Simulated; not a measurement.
# Ni4Dy4Sn4, r2SCAN: a self-consistent calculation at fixed positions

Program: an electronic-structure code (development build), plane waves with its own PAW datasets. The cell matches entry 1525178 of the Crystallography Open Database, at 1.007 times its volume per atom.

## Input

Lengths are in Å, energies in eV and positions fractional. Keys for the starting density, mixing and convergence are left out.

```yaml
crystal:
  lattice:
    - [7.138611, 0.0, 0.0]
    - [0.0, 4.46702, 0.0]
    - [0.0, 0.0, 7.678944]
  atoms:
    - { symbol: Ni, position: [0.199, 0.25, 0.09] }
    - { symbol: Ni, position: [0.301, 0.75, 0.59] }
    - { symbol: Ni, position: [0.699, 0.25, 0.41] }
    - { symbol: Ni, position: [0.801, 0.75, 0.91] }
    - { symbol: Dy, position: [0.0, 0.25, 0.7] }
    - { symbol: Dy, position: [0.5, 0.75, 0.2] }
    - { symbol: Dy, position: [0.5, 0.25, 0.8] }
    - { symbol: Dy, position: [0.0, 0.75, 0.3] }
    - { symbol: Sn, position: [0.301, 0.25, 0.41] }
    - { symbol: Sn, position: [0.199, 0.75, 0.91] }
    - { symbol: Sn, position: [0.801, 0.25, 0.09] }
    - { symbol: Sn, position: [0.699, 0.75, 0.59] }
kpoints:
  mp_grid: { grid: [3, 4, 3], shift: [0.0, 0.0, 0.5] }
magnetization:
  spin_polarized: false
scf:
  occupations: { method: fermi_dirac }
  lower_state_search: standard
hamiltonian:
  pseudopotentials: { kind: paw }
  xc: r2scan
basis:
  ecutwfc: 500
```

## Result

- Free energy: -89997.0955 eV per cell, -7499.7580 eV per atom (its zero depends on the PAW datasets)
- Energy extrapolated to zero smearing: -89996.4562 eV per cell
- Valence electrons: 208
- k-points at the start of the run: 12
- Spin: not polarised

Electrons near each atom are the smooth valence density's integral over a sphere (radii in Å: Ni 1.38, Dy 1.40, Sn 1.40). The spheres may overlap, only waves up to 11 Å⁻¹ are summed, and the values aren't ionic charges.

| Atom | Electrons |
|---|---|
| Ni 1 | 17.65 |
| Ni 2 | 17.65 |
| Ni 3 | 17.65 |
| Ni 4 | 17.65 |
| Dy 5 | 17.86 |
| Dy 6 | 17.86 |
| Dy 7 | 17.86 |
| Dy 8 | 17.86 |
| Sn 9 | 12.51 |
| Sn 10 | 12.51 |
| Sn 11 | 12.51 |
| Sn 12 | 12.51 |

Long-wave Fourier components of the smooth valence density, as its integral over the cell times exp(-iG·r), in electrons:

| h k l | d, Å | Re | Im |
|---|---|---|---|
| 1 0 1 | 5.228 | 8.95 | 0.00 |
| 1 0 -1 | 5.228 | 8.95 | 0.00 |
| 0 1 1 | 3.861 | 2.26 | 0.00 |
| 0 1 -1 | 3.861 | -2.26 | 0.00 |
| 0 0 2 | 3.840 | -5.02 | 0.00 |
| 2 0 0 | 3.569 | -21.1 | 0.00 |
| 1 1 1 | 3.396 | -17.3 | 0.00 |
| 1 1 -1 | 3.396 | -17.3 | 0.00 |
| 1 -1 1 | 3.396 | 17.3 | 0.00 |
| 1 -1 -1 | 3.396 | 17.3 | 0.00 |
| 1 0 2 | 3.381 | -18.6 | 0.00 |
| 1 0 -2 | 3.381 | 18.6 | 0.00 |
| 2 0 1 | 3.237 | -6.91 | 0.00 |
| 2 0 -1 | 3.237 | 6.91 | 0.00 |

This state isn't known to be the ground state.
